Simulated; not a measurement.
# Li2, PBE: a self-consistent calculation at fixed positions

Program: an electronic-structure code (development build), plane waves with its own PAW datasets. The system is an isolated atom, molecule or cluster in a periodic box.

## Input

Lengths are in Å, energies in eV and positions fractional. Keys for the starting density, mixing and convergence are left out.

```yaml
crystal:
  lattice:
    - [7.801898, 0.0, 0.0]
    - [0.0, 9.675479, 0.0]
    - [0.0, 0.0, 7.168876]
  atoms:
    - { symbol: Li, position: [0.489983, 0.352997, 0.149607] }
    - { symbol: Li, position: [0.18368, 0.351915, 0.357326] }
kpoints:
  mp_grid: { grid: [1, 1, 1], shift: [0.0, 0.0, 0.0] }
magnetization:
  spin_polarized: false
scf:
  occupations: { method: fermi_dirac }
  lower_state_search: "off"
hamiltonian:
  pseudopotentials: { kind: paw }
  xc: pbe
basis:
  ecutwfc: 420
```

## Result

- Free energy: -407.4564 eV per cell, -203.7282 eV per atom (its zero depends on the PAW datasets)
- Energy extrapolated to zero smearing: -407.4563 eV per cell
- Valence electrons: 6
- k-points at the start of the run: 1
- Spin: not polarised

Electrons near each atom are the smooth valence density's integral over a sphere (radii in Å: Li 1.40). The spheres may overlap, only waves up to 11 Å⁻¹ are summed, and the values aren't ionic charges.

| Atom | Electrons |
|---|---|
| Li 1 | 2.25 |
| Li 2 | 2.25 |

Long-wave Fourier components of the smooth valence density, as its integral over the cell times exp(-iG·r), in electrons:

| h k l | d, Å | Re | Im |
|---|---|---|---|
| 0 1 0 | 9.675 | -3.24 | -4.32 |
| 1 0 0 | 7.802 | -1.63 | -2.69 |
| 0 0 1 | 7.169 | -0.09 | -4.04 |
| 1 1 0 | 6.073 | -1.08 | 2.68 |
| 1 -1 0 | 6.073 | 2.90 | 0.29 |
| 0 1 1 | 5.760 | -2.98 | 2.33 |
| 0 1 -1 | 5.760 | 3.06 | -2.19 |
| 1 0 1 | 5.279 | -3.54 | 2.26 |
| 1 0 -1 | 5.279 | 0.21 | -0.12 |
| 0 2 0 | 4.838 | -1.23 | 4.23 |
| 1 1 1 | 4.634 | 3.76 | 1.41 |
| 1 1 -1 | 4.634 | -0.14 | -0.06 |
| 1 -1 1 | 4.634 | 0.31 | -4.01 |
| 1 -1 -1 | 4.634 | -0.02 | 0.18 |

This state isn't known to be the ground state.
